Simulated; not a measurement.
# VF6Cs2Tl, PBE +U: a self-consistent calculation at fixed positions

Program: an electronic-structure code (development build), plane waves with its own PAW datasets. The cell is a slab in vacuum. It was generated, and needn't be a real material.

## Input

Lengths are in Å, energies in eV and positions fractional. Keys for the starting density, mixing and convergence are left out.

```yaml
crystal:
  lattice:
    - [6.43895, 0.0, 0.0]
    - [3.237886, -5.437166, 0.0]
    - [0.0, 0.0, 15.915471]
  atoms:
    - { symbol: V, position: [0.344929, 0.247353, 0.291727], spin: 2.0 }
    - { symbol: F, position: [0.252489, 0.805632, 0.038249] }
    - { symbol: F, position: [0.848312, 0.232827, 0.030496] }
    - { symbol: F, position: [0.033986, 0.403035, 0.224214] }
    - { symbol: F, position: [0.452624, 0.009422, 0.225107] }
    - { symbol: F, position: [0.476842, 0.413038, 0.224139] }
    - { symbol: F, position: [0.831568, 0.81908, 0.02998] }
    - { symbol: Cs, position: [0.31492, 0.296477, 0.05428] }
    - { symbol: Cs, position: [0.988839, 0.936041, 0.214574] }
    - { symbol: Tl, position: [0.634156, 0.631956, 0.121851] }
kpoints:
  mp_grid: { grid: [3, 4, 1], shift: [0.5, 0.5, 0.0] }
magnetization:
  spin_polarized: true
scf:
  occupations: { method: cold, width: 0.0587 }
  lower_state_search: "off"
hamiltonian:
  pseudopotentials: { kind: paw }
  xc: pbe
  hubbard:
    projectors: all-electron-ortho-atomic
    sites: [{ species: V, l: d, u: 4.19, j: 0.72 }]
basis:
  ecutwfc: 420
```

## Result

- Free energy: -30548.4834 eV per cell, -3054.8483 eV per atom (its zero depends on the PAW datasets)
- Energy extrapolated to zero smearing: -30548.4834 eV per cell
- Valence electrons: 86
- k-points at the start of the run: 6
- Spin: collinear
- Total spin moment of the cell: about 4.0 μB

Electrons near each atom are the smooth valence density's integral over a sphere (radii in Å: V 1.40, F 0.96, Cs 1.40, Tl 1.40). The spheres may overlap, only waves up to 11 Å⁻¹ are summed, and the values aren't ionic charges. The spin moments are the program's own, from other spheres that don't overlap.

| Atom | Electrons | Spin moment, μB |
|---|---|---|
| V 1 | 12.90 | 1.74 |
| F 2 | 6.56 | 0.22 |
| F 3 | 6.53 | 0.26 |
| F 4 | 6.68 | 0.01 |
| F 5 | 6.83 | 0.03 |
| F 6 | 6.70 | 0.02 |
| F 7 | 6.54 | 0.25 |
| Cs 8 | 6.69 | 0.00 |
| Cs 9 | 6.68 | 0.00 |
| Tl 10 | 11.08 | 0.10 |

Eigenvalues of the Hubbard occupation matrices (spin up; spin down):

- V 1 3d: 0.10 0.16 0.92 0.99 1.00; 0.03 0.05 0.06 0.09 0.14

Long-wave Fourier components of the smooth valence density, as its integral over the cell times exp(-iG·r), in electrons:

| h k l | d, Å | Re | Im |
|---|---|---|---|
| 0 0 1 | 15.915 | 40.0 | -57.0 |
| 0 0 2 | 7.958 | -11.3 | -28.4 |
| 1 1 0 | 5.549 | -8.67 | 2.30 |
| 1 0 0 | 5.532 | -8.62 | -6.19 |
| 0 1 0 | 5.437 | -1.71 | -8.69 |
| 0 0 3 | 5.305 | 7.21 | 5.82 |
| 1 1 1 | 5.239 | 7.75 | 6.53 |
| 1 1 -1 | 5.239 | 2.66 | -15.9 |
| 1 0 1 | 5.226 | -6.77 | 17.0 |
| 1 0 -1 | 5.226 | 10.1 | -3.91 |
| 0 1 1 | 5.145 | -11.4 | 10.7 |
| 0 1 -1 | 5.145 | 10.6 | 4.40 |
| 1 1 2 | 4.551 | 4.65 | -8.93 |
| 1 1 -2 | 4.551 | 23.0 | -0.92 |

This state isn't known to be the ground state.
